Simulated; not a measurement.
# GaTaO3, r2SCAN: a self-consistent calculation at fixed positions

Program: an electronic-structure code (development build), plane waves with its own PAW datasets. The cell is a known structure type with other elements put in, then strained and with its atoms displaced. It was generated, and needn't be a real material.

## Input

Lengths are in Å, energies in eV and positions fractional. Keys for the starting density, mixing and convergence are left out.

```yaml
crystal:
  lattice:
    - [3.722681, 0.015254, 0.039075]
    - [0.015254, 3.752554, -0.069376]
    - [0.039075, -0.069376, 3.760796]
  atoms:
    - { symbol: Ga, position: [0.009104, 0.999385, 0.997496] }
    - { symbol: Ta, position: [0.484803, 0.493353, 0.499907] }
    - { symbol: O, position: [0.994065, 0.493062, 0.503479] }
    - { symbol: O, position: [0.500746, 0.006588, 0.4948] }
    - { symbol: O, position: [0.505209, 0.494572, 0.004043] }
kpoints:
  mp_grid: { grid: [5, 5, 5], shift: [0.0, 0.5, 0.5] }
magnetization:
  spin_polarized: false
scf:
  occupations: { method: gaussian, width: 0.0206 }
  lower_state_search: "off"
hamiltonian:
  pseudopotentials: { kind: paw }
  xc: r2scan
basis:
  ecutwfc: 500
```

## Result

- Free energy: -15442.0912 eV per cell, -3088.4182 eV per atom (its zero depends on the PAW datasets)
- Energy extrapolated to zero smearing: -15442.0912 eV per cell
- Valence electrons: 44
- k-points at the start of the run: 63
- Spin: not polarised

Electrons near each atom are the smooth valence density's integral over a sphere (radii in Å: Ga 1.40, Ta 1.40, O 0.95). The spheres may overlap, only waves up to 11 Å⁻¹ are summed, and the values aren't ionic charges.

| Atom | Electrons |
|---|---|
| Ga 1 | 11.79 |
| Ta 2 | 13.04 |
| O 3 | 6.00 |
| O 4 | 5.97 |
| O 5 | 5.96 |

Long-wave Fourier components of the smooth valence density, as its integral over the cell times exp(-iG·r), in electrons:

| h k l | d, Å | Re | Im |
|---|---|---|---|
| 0 0 1 | 3.758 | -2.95 | -0.03 |
| 0 1 0 | 3.751 | -2.94 | -0.90 |
| 1 0 0 | 3.722 | -2.90 | -0.96 |
| 0 1 -1 | 2.705 | 10.1 | 0.48 |
| 1 0 1 | 2.673 | 9.92 | 0.50 |
| 1 1 0 | 2.654 | 9.84 | 0.20 |
| 1 -1 0 | 2.630 | 9.78 | -0.63 |
| 1 0 -1 | 2.617 | 9.72 | -0.46 |
| 0 1 1 | 2.607 | 9.74 | 0.51 |
| 1 -1 1 | 2.198 | 13.7 | -0.75 |
| 1 1 -1 | 2.179 | 13.7 | -0.91 |
| 1 1 1 | 2.156 | 13.6 | -0.77 |
| 1 -1 -1 | 2.115 | 13.3 | -0.84 |
| 0 0 2 | 1.879 | 18.3 | 0.12 |

This state isn't known to be the ground state.
